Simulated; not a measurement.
# Sn4Er3NdNi4, r2SCAN: a self-consistent calculation at fixed positions

Program: an electronic-structure code (development build), plane waves with its own PAW datasets. The cell is a crystal's, with a point defect. It was generated, and needn't be a real material.

## Input

Lengths are in Å, energies in eV and positions fractional. Keys for the starting density, mixing and convergence are left out.

```yaml
crystal:
  lattice:
    - [7.028497, 0.08172, 0.098415]
    - [0.051541, 4.478268, -0.105903]
    - [0.106893, -0.182376, 7.929973]
  atoms:
    - { symbol: Sn, position: [0.271125, 0.247843, 0.424935] }
    - { symbol: Sn, position: [0.212749, 0.765197, 0.907336] }
    - { symbol: Sn, position: [0.809805, 0.254464, 0.109299] }
    - { symbol: Sn, position: [0.699701, 0.76667, 0.583725] }
    - { symbol: Er, position: [0.998684, 0.240663, 0.697369] }
    - { symbol: Er, position: [0.501657, 0.761746, 0.20408] }
    - { symbol: Er, position: [0.498687, 0.252381, 0.78695] }
    - { symbol: Nd, position: [0.008251, 0.702855, 0.294589] }
    - { symbol: Ni, position: [0.214383, 0.258855, 0.091101] }
    - { symbol: Ni, position: [0.307393, 0.742618, 0.600607] }
    - { symbol: Ni, position: [0.7027, 0.260206, 0.406068] }
    - { symbol: Ni, position: [0.780914, 0.747827, 0.901986] }
kpoints:
  mp_grid: { grid: [3, 4, 3], shift: [0.0, 0.0, 0.0] }
magnetization:
  spin_polarized: false
scf:
  occupations: { method: fermi_dirac }
  lower_state_search: standard
hamiltonian:
  pseudopotentials: { kind: paw }
  xc: r2scan
basis:
  ecutwfc: 500
```

## Result

- Free energy: -91174.3933 eV per cell, -7597.8661 eV per atom (its zero depends on the PAW datasets)
- Energy extrapolated to zero smearing: -91173.6177 eV per cell
- Valence electrons: 208
- k-points at the start of the run: 19
- Spin: not polarised

Electrons near each atom are the smooth valence density's integral over a sphere (radii in Å: Sn 1.40, Er 1.40, Nd 1.40, Ni 1.38). The spheres may overlap, only waves up to 11 Å⁻¹ are summed, and the values aren't ionic charges.

| Atom | Electrons |
|---|---|
| Sn 1 | 12.52 |
| Sn 2 | 12.46 |
| Sn 3 | 12.46 |
| Sn 4 | 12.50 |
| Er 5 | 20.00 |
| Er 6 | 19.98 |
| Er 7 | 20.00 |
| Nd 8 | 11.63 |
| Ni 9 | 17.60 |
| Ni 10 | 17.67 |
| Ni 11 | 17.65 |
| Ni 12 | 17.49 |

Long-wave Fourier components of the smooth valence density, as its integral over the cell times exp(-iG·r), in electrons:

| h k l | d, Å | Re | Im |
|---|---|---|---|
| 0 0 1 | 7.921 | -1.09 | 8.52 |
| 1 0 0 | 7.025 | -10.1 | -1.00 |
| 1 0 1 | 5.331 | 7.32 | 2.85 |
| 1 0 -1 | 5.184 | 3.76 | -5.27 |
| 0 1 0 | 4.474 | -1.59 | -8.69 |
| 0 1 -1 | 3.976 | 0.23 | 1.35 |
| 0 0 2 | 3.961 | -11.4 | -8.57 |
| 0 1 1 | 3.819 | 1.03 | 8.47 |
| 1 1 0 | 3.815 | -3.57 | -12.7 |
| 1 -1 0 | 3.733 | -1.25 | 13.0 |
| 2 0 0 | 3.513 | -26.0 | -0.84 |
| 1 0 2 | 3.493 | -13.4 | -5.89 |
| 1 1 -1 | 3.471 | -8.61 | -1.15 |
| 1 -1 1 | 3.450 | 23.9 | 1.84 |

This state isn't known to be the ground state.
